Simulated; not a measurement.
# PbCoO3, a composed functional: a self-consistent calculation at fixed positions

Program: an electronic-structure code (development build), plane waves with its own PAW datasets. The cell is a known structure type with other elements put in, at an estimated volume. It was generated, and needn't be a real material.

## Input

Lengths are in Å, energies in eV and positions fractional. Keys for the starting density, mixing and convergence are left out.

```yaml
crystal:
  lattice:
    - [3.7809822, 0.0, 0.0]
    - [0.0, 3.7809822, 0.0]
    - [0.0, 0.0, 4.02408181]
  atoms:
    - { symbol: Pb, position: [0.0, 0.0, 0.0] }
    - { symbol: Co, position: [0.5, 0.5, 0.5382], spin: 3.0 }
    - { symbol: O, position: [0.5, 0.5, 0.113] }
    - { symbol: O, position: [0.5, 0.0, 0.615] }
    - { symbol: O, position: [0.0, 0.5, 0.615] }
kpoints:
  mp_grid: { grid: [5, 5, 5], shift: [0, 0, 0] }
magnetization:
  spin_polarized: true
scf:
  occupations: { method: cold, width: 0.1409 }
hamiltonian:
  pseudopotentials: { kind: paw }
  xc:
    exchange: pbe
    correlation: pbe
    exx: { coeff: 0.258, omega: 0.331 }
basis:
  ecutwfc: 420
```

## Result

- Free energy: -18732.0629 eV per cell, -3746.4126 eV per atom (its zero depends on the PAW datasets)
- Energy extrapolated to zero smearing: -18732.0634 eV per cell
- Valence electrons: 49
- k-points at the start of the run: 18
- Spin: collinear
- Total spin moment of the cell: about 3.4 μB

Electrons near each atom are the smooth valence density's integral over a sphere (radii in Å: Pb 1.40, Co 1.39, O 0.95). The spheres may overlap, only waves up to 11 Å⁻¹ are summed, and the values aren't ionic charges. The spin moments are the program's own, from other spheres that don't overlap.

| Atom | Electrons | Spin moment, μB |
|---|---|---|
| Pb 1 | 11.84 | 0.04 |
| Co 2 | 17.75 | 2.48 |
| O 3 | 5.68 | 0.41 |
| O 4 | 5.70 | 0.04 |
| O 5 | 5.70 | 0.04 |

Long-wave Fourier components of the smooth valence density, as the integral over the cell of the density times exp(-iG·r), in electrons:

| h k l | d, Å | Re | Im |
|---|---|---|---|
| 0 0 1 | 4.024 | -7.89 | 6.69 |
| 0 1 0 | 3.781 | -9.44 | 0.00 |
| 1 0 0 | 3.781 | -9.44 | 0.00 |
| 0 1 1 | 2.756 | 15.0 | -0.04 |
| 0 1 -1 | 2.756 | 15.0 | 0.04 |
| 1 0 1 | 2.756 | 15.0 | -0.04 |
| 1 0 -1 | 2.756 | 15.0 | 0.04 |
| 1 1 0 | 2.674 | 13.9 | 0.00 |
| 1 -1 0 | 2.674 | 13.9 | 0.00 |
| 1 1 1 | 2.227 | 2.97 | -4.48 |
| 1 1 -1 | 2.227 | 2.97 | 4.48 |
| 1 -1 1 | 2.227 | 2.97 | -4.48 |
| 1 -1 -1 | 2.227 | 2.97 | 4.48 |
| 0 0 2 | 2.012 | 14.1 | -13.5 |

This state isn't known to be the ground state. A hybrid can settle in a wrong state on a partly filled d or f shell, so these values are doubtful.
